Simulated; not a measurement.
# O8Be6Sr2, a composed functional: a self-consistent calculation at fixed positions

Program: an electronic-structure code (development build), plane waves with its own PAW datasets. The cell is a slab in vacuum. It was generated, and needn't be a real material.

## Input

Lengths are in Å, energies in eV and positions fractional. Keys for the starting density, mixing and convergence are left out.

```yaml
crystal:
  lattice:
    - [7.905387, 0.0, 0.0]
    - [3.92087, 9.1598, 0.0]
    - [0.0, 0.0, 18.80161168]
  atoms:
    - { symbol: O, position: [0.896751, 0.191723, 0.5479111] }
    - { symbol: O, position: [0.470644, 0.718781, 0.49213478] }
    - { symbol: Be, position: [0.689052, 0.956467, 0.5102422] }
    - { symbol: Be, position: [0.908869, 0.499186, 0.4520889] }
    - { symbol: O, position: [0.859714, 0.978667, 0.47597665] }
    - { symbol: O, position: [0.941063, 0.434662, 0.52780723] }
    - { symbol: O, position: [0.525317, 0.990532, 0.48658224] }
    - { symbol: O, position: [0.60149, 0.45769, 0.53859396] }
    - { symbol: O, position: [0.193264, 0.971542, 0.47077784] }
    - { symbol: O, position: [0.284553, 0.445312, 0.53179048] }
    - { symbol: Sr, position: [0.258154, 0.193909, 0.54755468] }
    - { symbol: Sr, position: [0.127561, 0.746337, 0.48787765] }
    - { symbol: Be, position: [0.585169, 0.542916, 0.46748758] }
    - { symbol: Be, position: [0.392478, 0.903691, 0.50968855] }
    - { symbol: Be, position: [0.983701, 0.023788, 0.52974687] }
    - { symbol: Be, position: [0.327851, 0.408921, 0.4596438] }
kpoints:
  mp_grid: { grid: [3, 2, 1], shift: [0.5, 0.5, 0.0] }
magnetization:
  spin_polarized: false
scf:
  occupations: { method: fermi_dirac, width: 0.0583 }
  lower_state_search: "off"
hamiltonian:
  pseudopotentials: { kind: paw }
  xc: { exchange: rpbe, correlation: pbe }
efield:
  axis: 3
  dipole_correction: true
basis:
  ecutwfc: 420
```

## Result

- Free energy: -12213.4926 eV per cell, -763.3433 eV per atom (its zero depends on the PAW datasets)
- Energy extrapolated to zero smearing: -12213.4126 eV per cell
- Valence electrons: 80
- k-points at the start of the run: 3
- Spin: not polarised

Electrons near each atom are the smooth valence density's integral over a sphere (radii in Å: O 0.95, Be 1.31, Sr 1.40). The spheres may overlap, only waves up to 11 Å⁻¹ are summed, and the values aren't ionic charges.

| Atom | Electrons |
|---|---|
| O 1 | 5.47 |
| O 2 | 5.62 |
| Be 3 | 4.76 |
| Be 4 | 2.32 |
| O 5 | 5.72 |
| O 6 | 5.48 |
| O 7 | 5.88 |
| O 8 | 5.38 |
| O 9 | 5.62 |
| O 10 | 5.63 |
| Sr 11 | 7.97 |
| Sr 12 | 8.04 |
| Be 13 | 2.88 |
| Be 14 | 3.35 |
| Be 15 | 3.55 |
| Be 16 | 3.00 |

Long-wave Fourier components of the smooth valence density, as its integral over the cell times exp(-iG·r), in electrons:

| h k l | d, Å | Re | Im |
|---|---|---|---|
| 0 0 1 | 18.802 | -77.3 | 3.86 |
| 0 0 2 | 9.401 | 69.6 | -7.15 |
| 0 1 0 | 9.160 | 4.49 | -2.43 |
| 0 1 1 | 8.235 | 1.78 | -1.34 |
| 0 1 -1 | 8.235 | -10.9 | 4.81 |
| 1 0 0 | 7.268 | 2.91 | -10.8 |
| 1 1 0 | 7.249 | 6.02 | -6.02 |
| 1 0 1 | 6.779 | -2.25 | 10.9 |
| 1 0 -1 | 6.779 | -2.96 | 9.87 |
| 1 1 1 | 6.764 | -4.19 | 4.90 |
| 1 1 -1 | 6.764 | -7.62 | 6.47 |
| 0 1 2 | 6.561 | -7.12 | 6.42 |
| 0 1 -2 | 6.561 | 16.5 | -6.03 |
| 0 0 3 | 6.267 | -58.6 | 9.40 |

This state isn't known to be the ground state.
